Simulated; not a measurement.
# Ru2Zn6, PBEsol: a self-consistent calculation at fixed positions

Program: an electronic-structure code (development build), plane waves with its own PAW datasets. The cell matches entry 7007706 of the Crystallography Open Database, at 1.026 times its volume per atom.

## Input

Lengths are in Å, energies in eV and positions fractional. Keys for the starting density, mixing and convergence are left out.

```yaml
crystal:
  lattice:
    - [0.0, 3.800437, 0.0]
    - [3.800437, 0.0, 0.0]
    - [1.900219, 1.900219, -7.840406]
  atoms:
    - { symbol: Ru, position: [0.11755, 0.11755, 0.7649] }
    - { symbol: Ru, position: [0.88245, 0.88245, 0.2351] }
    - { symbol: Zn, position: [0.5, 0.0, 0.0] }
    - { symbol: Zn, position: [0.0, 0.5, 0.0] }
    - { symbol: Zn, position: [0.75, 0.25, 0.5] }
    - { symbol: Zn, position: [0.25, 0.75, 0.5] }
    - { symbol: Zn, position: [0.62872, 0.62872, 0.74256] }
    - { symbol: Zn, position: [0.37128, 0.37128, 0.25744] }
kpoints:
  mp_grid: { grid: [5, 5, 3], shift: [0.5, 0.5, 0.0] }
magnetization:
  spin_polarized: false
scf:
  occupations: { method: fermi_dirac }
  lower_state_search: "off"
hamiltonian:
  pseudopotentials: { kind: paw }
  xc: pbesol
basis:
  ecutwfc: 420
```

## Result

- Free energy: -31319.3976 eV per cell, -3914.9247 eV per atom (its zero depends on the PAW datasets)
- Energy extrapolated to zero smearing: -31319.3425 eV per cell
- Valence electrons: 104
- k-points at the start of the run: 24
- Spin: not polarised

Electrons near each atom are the smooth valence density's integral over a sphere (radii in Å: Ru 1.40, Zn 1.40). The spheres may overlap, only waves up to 11 Å⁻¹ are summed, and the values aren't ionic charges.

| Atom | Electrons |
|---|---|
| Ru 1 | 15.13 |
| Ru 2 | 15.13 |
| Zn 3 | 11.60 |
| Zn 4 | 11.60 |
| Zn 5 | 11.50 |
| Zn 6 | 11.50 |
| Zn 7 | 11.50 |
| Zn 8 | 11.50 |

Long-wave Fourier components of the smooth valence density, as the integral over the cell of the density times exp(-iG·r), in electrons:

| h k l | d, Å | Re | Im |
|---|---|---|---|
| 0 0 1 | 7.840 | 1.69 | 0.00 |
| 0 0 2 | 3.920 | -4.02 | 0.00 |
| 0 1 0 | 3.693 | 3.99 | 0.00 |
| 0 1 1 | 3.693 | 3.99 | 0.00 |
| 1 0 0 | 3.693 | 3.99 | 0.00 |
| 1 0 1 | 3.693 | 3.99 | 0.00 |
| 0 1 2 | 3.074 | 1.03 | 0.00 |
| 0 1 -1 | 3.074 | 1.03 | 0.00 |
| 1 0 2 | 3.074 | 1.03 | 0.00 |
| 1 0 -1 | 3.074 | 1.03 | 0.00 |
| 1 1 1 | 2.687 | 1.41 | 0.00 |
| 1 -1 0 | 2.687 | 1.41 | 0.00 |
| 0 0 3 | 2.614 | -2.52 | 0.00 |
| 1 1 0 | 2.542 | 0.77 | 0.00 |

This state isn't known to be the ground state.
